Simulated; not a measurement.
# NdPb3, r2SCAN: a self-consistent calculation at fixed positions

Program: an electronic-structure code (development build), plane waves with its own PAW datasets. The cell is disordered. It was generated, and needn't be a real material.

## Input

Lengths are in Å, energies in eV and positions fractional. Keys for the starting density, mixing and convergence are left out.

```yaml
crystal:
  lattice:
    - [4.710025, -0.403799, -0.688174]
    - [0.385573, 5.402934, 1.45018]
    - [0.088015, -0.212717, 4.912462]
  atoms:
    - { symbol: Nd, position: [0.866391, 0.362351, 0.644632] }
    - { symbol: Pb, position: [0.297063, 0.852905, 0.66511] }
    - { symbol: Pb, position: [0.857985, 0.805527, 0.065652] }
    - { symbol: Pb, position: [0.417409, 0.200863, 0.131513] }
kpoints:
  mp_grid: { grid: [4, 4, 4], shift: [0.0, 0.0, 0.5] }
magnetization:
  spin_polarized: false
scf:
  occupations: { method: cold, width: 0.1697 }
hamiltonian:
  pseudopotentials: { kind: paw }
  xc: r2scan
basis:
  ecutwfc: 500
```

## Result

- Free energy: -43105.8262 eV per cell, -10776.4565 eV per atom (its zero depends on the PAW datasets)
- Energy extrapolated to zero smearing: -43105.8015 eV per cell
- Valence electrons: 56
- k-points at the start of the run: 32
- Spin: not polarised

Electrons near each atom are the smooth valence density's integral over a sphere (radii in Å: Nd 1.40, Pb 1.40). The spheres may overlap, only waves up to 11 Å⁻¹ are summed, and the values aren't ionic charges.

| Atom | Electrons |
|---|---|
| Nd 1 | 11.49 |
| Pb 2 | 12.10 |
| Pb 3 | 12.10 |
| Pb 4 | 12.10 |

Long-wave Fourier components of the smooth valence density, as the integral over the cell of the density times exp(-iG·r), in electrons:

| h k l | d, Å | Re | Im |
|---|---|---|---|
| 0 1 0 | 5.471 | 7.21 | 0.75 |
| 0 0 1 | 4.768 | 5.53 | 4.87 |
| 1 0 0 | 4.740 | 0.97 | 0.19 |
| 0 1 1 | 4.048 | 1.07 | -0.74 |
| 1 -1 0 | 3.627 | -6.06 | -14.5 |
| 1 0 -1 | 3.572 | -4.25 | -1.33 |
| 1 1 0 | 3.539 | -4.78 | -1.34 |
| 1 -1 -1 | 3.271 | 21.3 | 10.2 |
| 0 1 -1 | 3.266 | 8.44 | 4.04 |
| 1 0 1 | 3.184 | 0.34 | 8.45 |
| 1 1 1 | 2.916 | 6.38 | 25.6 |
| 1 1 -1 | 2.773 | -24.3 | 5.67 |
| 0 2 0 | 2.736 | -13.5 | 12.5 |
| 0 2 1 | 2.627 | -17.3 | -1.59 |

This state isn't known to be the ground state. Spin polarisation was switched off, and a magnetic state may lie much lower.
